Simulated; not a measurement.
# BPd3Nd, PBE: a self-consistent calculation at fixed positions

Program: an electronic-structure code (development build), plane waves with its own PAW datasets. The cell matches entry 1511260 of the Crystallography Open Database, at 0.973 times its volume per atom.

## Input

Lengths are in Å, energies in eV and positions fractional. Keys for the starting density, mixing and convergence are left out.

```yaml
crystal:
  lattice:
    - [4.149394, 0.0, 0.0]
    - [0.0, 4.149394, 0.0]
    - [0.0, 0.0, 4.149394]
  atoms:
    - { symbol: B, position: [0.5, 0.5, 0.5] }
    - { symbol: Pd, position: [0.0, 0.5, 0.5] }
    - { symbol: Pd, position: [0.5, 0.0, 0.5] }
    - { symbol: Pd, position: [0.5, 0.5, 0.0] }
    - { symbol: Nd, position: [0.0, 0.0, 0.0] }
kpoints:
  mp_grid: { grid: [4, 4, 4], shift: [0.0, 0.0, 0.0] }
magnetization:
  spin_polarized: false
scf:
  occupations: { method: fermi_dirac }
  lower_state_search: "off"
hamiltonian:
  pseudopotentials: { kind: paw }
  xc: pbe
basis:
  ecutwfc: 420
```

## Result

- Free energy: -28405.6778 eV per cell, -5681.1356 eV per atom (its zero depends on the PAW datasets)
- Energy extrapolated to zero smearing: -28405.3686 eV per cell
- Valence electrons: 71
- k-points at the start of the run: 10
- Spin: not polarised

Electrons near each atom are the smooth valence density's integral over a sphere (radii in Å: B 1.15, Pd 1.40, Nd 1.40). The spheres may overlap, only waves up to 11 Å⁻¹ are summed, and the values aren't ionic charges.

| Atom | Electrons |
|---|---|
| B 1 | 3.45 |
| Pd 2 | 17.70 |
| Pd 3 | 17.70 |
| Pd 4 | 17.70 |
| Nd 5 | 11.71 |

Long-wave Fourier components of the smooth valence density, as its integral over the cell times exp(-iG·r), in electrons:

| h k l | d, Å | Re | Im |
|---|---|---|---|
| 0 0 1 | 4.149 | -7.08 | 0.00 |
| 0 1 0 | 4.149 | -7.08 | 0.00 |
| 1 0 0 | 4.149 | -7.08 | 0.00 |
| 0 1 1 | 2.934 | -3.77 | 0.00 |
| 0 1 -1 | 2.934 | -3.77 | 0.00 |
| 1 0 1 | 2.934 | -3.77 | 0.00 |
| 1 0 -1 | 2.934 | -3.77 | 0.00 |
| 1 1 0 | 2.934 | -3.77 | 0.00 |
| 1 -1 0 | 2.934 | -3.77 | 0.00 |
| 1 1 1 | 2.396 | 31.8 | 0.00 |
| 1 1 -1 | 2.396 | 31.8 | 0.00 |
| 1 -1 1 | 2.396 | 31.8 | 0.00 |
| 1 -1 -1 | 2.396 | 31.8 | 0.00 |
| 0 0 2 | 2.075 | 27.3 | 0.00 |

This state isn't known to be the ground state.
